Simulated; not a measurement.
# Hf2Ge2Te2, PBE: a self-consistent calculation at fixed positions

Program: an electronic-structure code (development build), plane waves with its own PAW datasets. The cell is a known structure type with other elements put in, at an estimated volume. It was generated, and needn't be a real material.

## Input

Lengths are in Å, energies in eV and positions fractional. Keys for the starting density, mixing and convergence are left out.

```yaml
crystal:
  lattice:
    - [3.759454, 0.0, 0.0]
    - [0.0, 3.759454, 0.0]
    - [0.0, 0.0, 9.967162]
  atoms:
    - { symbol: Hf, position: [0.0, 0.5, 0.217] }
    - { symbol: Hf, position: [0.5, 0.0, 0.783] }
    - { symbol: Ge, position: [0.0, 0.0, 0.0] }
    - { symbol: Ge, position: [0.5, 0.5, 0.0] }
    - { symbol: Te, position: [0.0, 0.5, 0.645] }
    - { symbol: Te, position: [0.5, 0.0, 0.355] }
kpoints:
  mp_grid: { grid: [5, 5, 2], shift: [0.5, 0.5, 0.5] }
magnetization:
  spin_polarized: false
scf:
  occupations: { method: fermi_dirac, width: 0.1147 }
  lower_state_search: "off"
hamiltonian:
  pseudopotentials: { kind: paw }
  xc: pbe
basis:
  ecutwfc: 420
```

## Result

- Free energy: -53996.5977 eV per cell, -8999.4329 eV per atom (its zero depends on the PAW datasets)
- Energy extrapolated to zero smearing: -53996.5672 eV per cell
- Valence electrons: 112
- k-points at the start of the run: 6
- Spin: not polarised

Electrons near each atom are the smooth valence density's integral over a sphere (radii in Å: Hf 1.40, Ge 1.40, Te 1.40). The spheres may overlap, only waves up to 11 Å⁻¹ are summed, and the values aren't ionic charges.

| Atom | Electrons |
|---|---|
| Hf 1 | 23.85 |
| Hf 2 | 23.85 |
| Ge 3 | 13.18 |
| Ge 4 | 13.18 |
| Te 5 | 14.17 |
| Te 6 | 14.17 |

Long-wave Fourier components of the smooth valence density, as its integral over the cell times exp(-iG·r), in electrons:

| h k l | d, Å | Re | Im |
|---|---|---|---|
| 0 0 1 | 9.967 | 18.6 | 0.00 |
| 0 0 2 | 4.984 | -22.6 | 0.00 |
| 0 1 1 | 3.518 | 0.00 | 20.3 |
| 0 1 -1 | 3.518 | 0.00 | -20.3 |
| 1 0 1 | 3.518 | 0.00 | -20.3 |
| 1 0 -1 | 3.518 | 0.00 | 20.3 |
| 0 0 3 | 3.322 | 17.4 | 0.00 |
| 0 1 2 | 3.001 | 0.00 | 32.3 |
| 0 1 -2 | 3.001 | 0.00 | -32.3 |
| 1 0 2 | 3.001 | 0.00 | -32.3 |
| 1 0 -2 | 3.001 | 0.00 | 32.3 |
| 1 1 0 | 2.658 | -30.4 | 0.00 |
| 1 -1 0 | 2.658 | -30.4 | 0.00 |
| 1 1 1 | 2.568 | 21.1 | 0.00 |

This state isn't known to be the ground state.
